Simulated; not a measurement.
# Co4O4Ca2P4, PBE +U: a self-consistent calculation at fixed positions

Program: an electronic-structure code (development build), plane waves with its own PAW datasets. The cell is a known structure type with other elements put in, at an estimated volume. It was generated, and needn't be a real material.

## Input

Lengths are in Å, energies in eV and positions fractional. Keys for the starting density, mixing and convergence are left out.

```yaml
crystal:
  lattice:
    - [0.0, 8.76045554, 0.0]
    - [-2.52892633, 4.38022777, 7.4891367]
    - [2.52892633, 4.38022777, 7.4891367]
  atoms:
    - { symbol: Co, position: [0.31665, 0.34995, 0.35005], spin: 3.0 }
    - { symbol: Co, position: [0.81665, 0.84995, 0.85005], spin: 3.0 }
    - { symbol: Co, position: [0.18335, 0.15005, 0.14995], spin: -3.0 }
    - { symbol: Co, position: [0.68335, 0.65005, 0.64995], spin: -3.0 }
    - { symbol: O, position: [0.44165, 0.22495, 0.22505], spin: 0.0 }
    - { symbol: O, position: [0.94165, 0.72495, 0.72505], spin: 0.0 }
    - { symbol: O, position: [0.05835, 0.27505, 0.27495], spin: 0.0 }
    - { symbol: O, position: [0.55835, 0.77505, 0.77495], spin: 0.0 }
    - { symbol: Ca, position: [0.0, 0.0, 0.0], spin: 0.0 }
    - { symbol: Ca, position: [0.5, 0.5, 0.5], spin: 0.0 }
    - { symbol: P, position: [0.04165, 0.62495, 0.62505], spin: 0.0 }
    - { symbol: P, position: [0.54165, 0.12495, 0.12505], spin: 0.0 }
    - { symbol: P, position: [0.45835, 0.87505, 0.87495], spin: 0.0 }
    - { symbol: P, position: [0.95835, 0.37505, 0.37495], spin: 0.0 }
kpoints:
  mp_grid: { grid: [3, 4, 4], shift: [0.5, 0.0, 0.0] }
magnetization:
  spin_polarized: true
scf:
  occupations: { method: fermi_dirac }
hamiltonian:
  pseudopotentials: { kind: paw }
  xc: pbe
  hubbard:
    projectors: all-electron-ortho-atomic
    sites: [{ species: Co, l: d, u_eff: 6.05 }]
total_charge: -1
basis:
  ecutwfc: 420
```

## Result

- Free energy: -29411.1306 eV per cell, -2100.7950 eV per atom (its zero depends on the PAW datasets)
- Energy extrapolated to zero smearing: -29411.0323 eV per cell
- Valence electrons: 133
- k-points at the start of the run: 26
- Spin: collinear
- Total spin moment of the cell: about 0.0 μB

Electrons near each atom are the smooth valence density's integral over a sphere (radii in Å: Co 1.39, O 0.95, Ca 1.40, P 1.39). The spheres may overlap, only waves up to 11 Å⁻¹ are summed, and the values aren't ionic charges. The spin moments are the program's own, from other spheres that don't overlap.

| Atom | Electrons | Spin moment, μB |
|---|---|---|
| Co 1 | 16.30 | 1.69 |
| Co 2 | 16.30 | 1.69 |
| Co 3 | 16.30 | -1.69 |
| Co 4 | 16.30 | -1.69 |
| O 5 | 5.92 | 0.02 |
| O 6 | 5.92 | 0.02 |
| O 7 | 5.92 | -0.02 |
| O 8 | 5.92 | -0.02 |
| Ca 9 | 8.28 | 0.00 |
| Ca 10 | 8.28 | 0.00 |
| P 11 | 5.71 | 0.01 |
| P 12 | 5.71 | 0.01 |
| P 13 | 5.71 | -0.01 |
| P 14 | 5.71 | -0.01 |

Long-wave Fourier components of the smooth valence density, as its integral over the cell times exp(-iG·r), in electrons:

| h k l | d, Å | Re | Im |
|---|---|---|---|
| 0 1 1 | 7.489 | -24.1 | 0.00 |
| 1 0 1 | 4.380 | -31.6 | 0.00 |
| 1 1 0 | 4.380 | -31.6 | 0.00 |
| 2 1 1 | 4.380 | -31.5 | 0.00 |
| 1 0 -1 | 3.781 | 62.6 | 0.00 |
| 1 1 2 | 3.781 | -0.56 | 0.00 |
| 1 2 1 | 3.781 | -0.50 | 0.00 |
| 1 -1 0 | 3.781 | 62.6 | 0.01 |
| 2 0 0 | 3.781 | -0.66 | 0.00 |
| 2 2 2 | 3.781 | 62.6 | 0.00 |
| 0 2 2 | 3.745 | -25.9 | 0.00 |
| 1 2 3 | 2.846 | 42.9 | 0.00 |
| 1 3 2 | 2.846 | 42.9 | 0.00 |
| 1 -2 -1 | 2.846 | 10.3 | -0.01 |

This state isn't known to be the ground state.
